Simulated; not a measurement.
# La2O6Fe2, r2SCAN: a self-consistent calculation at fixed positions

Program: an electronic-structure code (development build), plane waves with its own PAW datasets. The cell is a known structure type with other elements put in, at an estimated volume. It was generated, and needn't be a real material.

## Input

Lengths are in Å, energies in eV and positions fractional. Keys for the starting density, mixing and convergence are left out.

```yaml
crystal:
  lattice:
    - [5.42545985, 0.0, 0.0]
    - [2.63113869, 4.74475783, 0.0]
    - [2.63113869, 1.54955098, 4.48459652]
  atoms:
    - { symbol: La, position: [0.25, 0.25, 0.25] }
    - { symbol: La, position: [0.75, 0.75, 0.75] }
    - { symbol: O, position: [0.1978, 0.3021, 0.75] }
    - { symbol: O, position: [0.75, 0.1978, 0.3021] }
    - { symbol: O, position: [0.3021, 0.75, 0.1978] }
    - { symbol: O, position: [0.8022, 0.6979, 0.25] }
    - { symbol: O, position: [0.25, 0.8022, 0.6979] }
    - { symbol: O, position: [0.6979, 0.25, 0.8022] }
    - { symbol: Fe, position: [0.0, 0.0, 0.0] }
    - { symbol: Fe, position: [0.5, 0.5, 0.5] }
kpoints:
  mp_grid: { grid: [4, 4, 4], shift: [0.0, 0.0, 0.0] }
magnetization:
  spin_polarized: false
scf:
  occupations: { method: fermi_dirac }
  lower_state_search: "off"
hamiltonian:
  pseudopotentials: { kind: paw }
  xc: r2scan
basis:
  ecutwfc: 500
```

## Result

- Free energy: -24922.1804 eV per cell, -2492.2180 eV per atom (its zero depends on the PAW datasets)
- Energy extrapolated to zero smearing: -24922.0082 eV per cell
- Valence electrons: 90
- k-points at the start of the run: 14
- Spin: not polarised

Electrons near each atom are the smooth valence density's integral over a sphere (radii in Å: La 1.40, O 0.95, Fe 1.40). The spheres may overlap, only waves up to 11 Å⁻¹ are summed, and the values aren't ionic charges.

| Atom | Electrons |
|---|---|
| La 1 | 8.13 |
| La 2 | 8.13 |
| O 3 | 5.73 |
| O 4 | 5.73 |
| O 5 | 5.73 |
| O 6 | 5.73 |
| O 7 | 5.73 |
| O 8 | 5.73 |
| Fe 9 | 16.60 |
| Fe 10 | 16.59 |

Long-wave Fourier components of the smooth valence density, as the integral over the cell of the density times exp(-iG·r), in electrons:

| h k l | d, Å | Re | Im |
|---|---|---|---|
| 1 1 1 | 4.396 | 0.02 | 0.00 |
| 0 1 1 | 3.864 | 23.2 | 0.00 |
| 1 0 1 | 3.864 | 23.2 | 0.00 |
| 1 1 0 | 3.864 | 23.2 | 0.00 |
| 1 0 -1 | 2.753 | 18.9 | 0.00 |
| 0 1 -1 | 2.753 | 18.9 | 0.00 |
| 1 -1 0 | 2.753 | 18.9 | 0.00 |
| 1 1 2 | 2.712 | 20.4 | 0.00 |
| 1 2 1 | 2.712 | 20.4 | 0.00 |
| 2 1 1 | 2.712 | 20.4 | 0.00 |
| 0 1 2 | 2.333 | 9.26 | 0.00 |
| 1 0 2 | 2.333 | -9.27 | 0.00 |
| 1 2 0 | 2.333 | 9.26 | 0.00 |
| 2 0 1 | 2.333 | 9.26 | 0.00 |

This state isn't known to be the ground state. Spin polarisation was switched off, and a magnetic state may lie much lower.
